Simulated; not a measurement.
# Li2V4O8, PBE +U: a self-consistent calculation at fixed positions

Program: an electronic-structure code (development build), plane waves with its own PAW datasets. The cell is a known structure type with other elements put in, at an estimated volume. It was generated, and needn't be a real material.

## Input

Lengths are in Å, energies in eV and positions fractional. Keys for the starting density, mixing and convergence are left out.

```yaml
crystal:
  lattice:
    - [0.0, 4.19168771, 4.19168771]
    - [4.19168771, 0.0, 4.19168771]
    - [4.19168771, 4.19168771, 0.0]
  atoms:
    - { symbol: Li, position: [0.125, 0.125, 0.125] }
    - { symbol: Li, position: [0.875, 0.875, 0.875] }
    - { symbol: V, position: [0.5, 0.5, 0.5], spin: 1.4 }
    - { symbol: V, position: [0.0, 0.5, 0.5], spin: 1.4 }
    - { symbol: V, position: [0.5, 0.5, 0.0], spin: 1.4 }
    - { symbol: V, position: [0.5, 0.0, 0.5], spin: 1.4 }
    - { symbol: O, position: [0.26122, 0.26122, 0.26122] }
    - { symbol: O, position: [0.28366, 0.73878, 0.73878] }
    - { symbol: O, position: [0.26122, 0.26122, 0.71634] }
    - { symbol: O, position: [0.73878, 0.28366, 0.73878] }
    - { symbol: O, position: [0.71634, 0.26122, 0.26122] }
    - { symbol: O, position: [0.73878, 0.73878, 0.73878] }
    - { symbol: O, position: [0.26122, 0.71634, 0.26122] }
    - { symbol: O, position: [0.73878, 0.73878, 0.28366] }
  symmetry: { detect: false, time_reversal: true }
kpoints:
  mp_grid: { grid: [4, 4, 4], shift: [0.0, 0.0, 0.0] }
magnetization:
  spin_polarized: true
scf:
  occupations: { method: fermi_dirac }
hamiltonian:
  pseudopotentials: { kind: paw }
  xc: pbe
  hubbard:
    projectors: all-electron-ortho-atomic
    sites: [{ species: V, l: d, u_eff: 2.33 }]
basis:
  ecutwfc: 420
```

## Result

- Free energy: -16603.4024 eV per cell, -1185.9573 eV per atom (its zero depends on the PAW datasets)
- Energy extrapolated to zero smearing: -16603.3634 eV per cell
- Valence electrons: 106
- k-points at the start of the run: 36
- Spin: collinear
- Total spin moment of the cell: about 6.0 μB

Electrons near each atom are the smooth valence density's integral over a sphere (radii in Å: Li 1.40, V 1.40, O 0.95). The spheres may overlap, only waves up to 11 Å⁻¹ are summed, and the values aren't ionic charges. The spin moments are the program's own, from other spheres that don't overlap.

| Atom | Electrons | Spin moment, μB |
|---|---|---|
| Li 1 | 3.48 | 0.00 |
| Li 2 | 3.48 | 0.00 |
| V 3 | 12.85 | 1.25 |
| V 4 | 12.85 | 1.25 |
| V 5 | 12.85 | 1.25 |
| V 6 | 12.82 | 1.16 |
| O 7 | 5.73 | -0.03 |
| O 8 | 5.73 | -0.03 |
| O 9 | 5.73 | -0.03 |
| O 10 | 5.73 | -0.03 |
| O 11 | 5.73 | -0.03 |
| O 12 | 5.73 | -0.03 |
| O 13 | 5.73 | -0.03 |
| O 14 | 5.73 | -0.03 |

Long-wave Fourier components of the smooth valence density, as its integral over the cell times exp(-iG·r), in electrons:

| h k l | d, Å | Re | Im |
|---|---|---|---|
| 0 0 1 | 4.840 | -22.2 | 0.00 |
| 0 1 0 | 4.840 | -22.2 | 0.00 |
| 1 0 0 | 4.840 | -22.2 | 0.00 |
| 1 1 1 | 4.840 | 22.2 | 0.00 |
| 0 1 1 | 4.192 | 0.03 | 0.00 |
| 1 0 1 | 4.192 | -0.03 | 0.00 |
| 1 1 0 | 4.192 | 0.03 | 0.00 |
| 0 1 -1 | 2.964 | 4.62 | 0.00 |
| 1 0 -1 | 2.964 | 4.57 | 0.00 |
| 1 1 2 | 2.964 | -4.58 | 0.00 |
| 1 2 1 | 2.964 | -4.61 | 0.00 |
| 1 -1 0 | 2.964 | 4.62 | 0.00 |
| 2 1 1 | 2.964 | -4.57 | 0.00 |
| 0 1 2 | 2.528 | -15.7 | 0.00 |

This state isn't known to be the ground state.
